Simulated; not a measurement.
# Ag2Au2Ge2, a composed functional: a self-consistent calculation at fixed positions

Program: an electronic-structure code (development build), plane waves with its own PAW datasets. The cell is a known structure type with other elements put in, at an estimated volume. It was generated, and needn't be a real material.

## Input

Lengths are in Å, energies in eV and positions fractional. Keys for the starting density, mixing and convergence are left out.

```yaml
crystal:
  lattice:
    - [-2.158166, 3.457474, 3.696697]
    - [4.316331, 0.0, 0.0]
    - [2.158166, 3.457474, -3.696697]
  atoms:
    - { symbol: Ag, position: [0.2064, 0.7064, 0.7936] }
    - { symbol: Ag, position: [0.62735, 0.62735, 0.37265] }
    - { symbol: Au, position: [0.21675, 0.00243, 0.21189] }
    - { symbol: Au, position: [0.78811, 0.00243, 0.78325] }
    - { symbol: Ge, position: [0.64588, 0.33353, 0.97882] }
    - { symbol: Ge, position: [0.02118, 0.33353, 0.35412] }
kpoints:
  mp_grid: { grid: [4, 5, 4], shift: [0.5, 0.0, 0.5] }
magnetization:
  spin_polarized: false
scf:
  occupations: { method: fermi_dirac }
  lower_state_search: "off"
hamiltonian:
  pseudopotentials: { kind: paw }
  xc:
    exchange: { pbe: { weight: 1.0, kappa: 0.575, mu: 0.2267 } }
    correlation: lda
basis:
  ecutwfc: 420
```

## Result

- Free energy: -50429.1361 eV per cell, -8404.8560 eV per atom (its zero depends on the PAW datasets)
- Energy extrapolated to zero smearing: -50429.1074 eV per cell
- Valence electrons: 104
- k-points at the start of the run: 26
- Spin: not polarised

Electrons near each atom are the smooth valence density's integral over a sphere (radii in Å: Ag 1.40, Au 1.40, Ge 1.40). The spheres may overlap, only waves up to 11 Å⁻¹ are summed, and the values aren't ionic charges.

| Atom | Electrons |
|---|---|
| Ag 1 | 18.02 |
| Ag 2 | 17.98 |
| Au 3 | 18.07 |
| Au 4 | 18.07 |
| Ge 5 | 13.15 |
| Ge 6 | 13.15 |

Long-wave Fourier components of the smooth valence density, as its integral over the cell times exp(-iG·r), in electrons:

| h k l | d, Å | Re | Im |
|---|---|---|---|
| 0 0 1 | 5.050 | 4.71 | -3.82 |
| 1 0 0 | 5.050 | 4.71 | 3.82 |
| 0 1 0 | 3.728 | 2.78 | 5.15 |
| 1 -1 -1 | 3.728 | 2.78 | 5.15 |
| 1 0 -1 | 3.697 | 3.98 | -4.04 |
| 0 1 1 | 3.662 | -2.16 | 0.00 |
| 1 -1 0 | 3.662 | -2.16 | 0.00 |
| 1 0 1 | 3.458 | -10.6 | 0.00 |
| 0 1 -1 | 2.601 | 17.2 | -11.4 |
| 1 1 0 | 2.601 | 17.2 | -11.4 |
| 1 -1 -2 | 2.601 | 17.2 | -11.4 |
| 2 -1 -1 | 2.601 | 17.2 | -11.4 |
| 0 1 2 | 2.535 | -22.3 | -29.4 |
| 1 1 1 | 2.535 | -22.3 | 29.4 |

This state isn't known to be the ground state.
